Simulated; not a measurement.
# Al4O4Cl4, PBE: a self-consistent calculation at fixed positions

Program: an electronic-structure code (development build), plane waves with its own PAW datasets. The cell is strained, with displaced atoms. It was generated, and needn't be a real material.

## Input

Lengths are in Å, energies in eV and positions fractional. Keys for the starting density, mixing and convergence are left out.

```yaml
crystal:
  lattice:
    - [3.584479, -0.000438, 0.001863]
    - [-0.000874, 7.183839, -0.01598]
    - [0.003948, -0.016976, 7.611585]
  atoms:
    - { symbol: Al, position: [0.049838, 0.205206, 0.092859] }
    - { symbol: Al, position: [0.959617, 0.736637, 0.067493] }
    - { symbol: Al, position: [0.479653, 0.980339, 0.934344] }
    - { symbol: Al, position: [0.514708, 0.503639, 0.944105] }
    - { symbol: O, position: [0.979891, 0.999734, 0.950255] }
    - { symbol: O, position: [0.952295, 0.506589, 0.928047] }
    - { symbol: O, position: [0.46582, 0.235897, 0.072416] }
    - { symbol: O, position: [0.554312, 0.742939, 0.044449] }
    - { symbol: Cl, position: [0.007224, 0.96291, 0.318719] }
    - { symbol: Cl, position: [0.979815, 0.478802, 0.303274] }
    - { symbol: Cl, position: [0.472147, 0.248847, 0.68725] }
    - { symbol: Cl, position: [0.473833, 0.730745, 0.681166] }
kpoints:
  mp_grid: { grid: [5, 3, 3], shift: [0.0, 0.0, 0.5] }
magnetization:
  spin_polarized: false
scf:
  occupations: { method: fermi_dirac, width: 0.1238 }
  lower_state_search: "off"
hamiltonian:
  pseudopotentials: { kind: paw }
  xc: pbe
basis:
  ecutwfc: 420
```

## Result

- Free energy: -8747.4479 eV per cell, -728.9540 eV per atom (its zero depends on the PAW datasets)
- Energy extrapolated to zero smearing: -8747.4478 eV per cell
- Valence electrons: 64
- k-points at the start of the run: 23
- Spin: not polarised

Electrons near each atom are the smooth valence density's integral over a sphere (radii in Å: Al 1.40, O 0.95, Cl 1.28). The spheres may overlap, only waves up to 11 Å⁻¹ are summed, and the values aren't ionic charges.

| Atom | Electrons |
|---|---|
| Al 1 | 4.13 |
| Al 2 | 4.39 |
| Al 3 | 3.30 |
| Al 4 | 3.81 |
| O 5 | 5.92 |
| O 6 | 5.90 |
| O 7 | 5.92 |
| O 8 | 6.05 |
| Cl 9 | 6.21 |
| Cl 10 | 6.19 |
| Cl 11 | 6.17 |
| Cl 12 | 6.19 |

Long-wave Fourier components of the smooth valence density, as its integral over the cell times exp(-iG·r), in electrons:

| h k l | d, Å | Re | Im |
|---|---|---|---|
| 0 0 1 | 7.612 | 19.2 | -0.28 |
| 0 1 0 | 7.184 | -0.24 | 1.17 |
| 0 1 -1 | 5.236 | 1.12 | 1.74 |
| 0 1 1 | 5.213 | -0.20 | -0.79 |
| 0 0 2 | 3.806 | 3.75 | -0.56 |
| 0 2 0 | 3.592 | -0.38 | -0.18 |
| 1 0 0 | 3.584 | 0.15 | 1.59 |
| 0 1 -2 | 3.369 | 3.62 | 2.08 |
| 0 1 2 | 3.357 | 0.10 | 1.10 |
| 0 2 -1 | 3.254 | -2.40 | 3.70 |
| 1 0 1 | 3.244 | 0.89 | -5.47 |
| 0 2 1 | 3.243 | 3.49 | -8.59 |
| 1 0 -1 | 3.242 | -0.42 | 11.3 |
| 1 -1 0 | 3.208 | 3.43 | -2.52 |

This state isn't known to be the ground state.
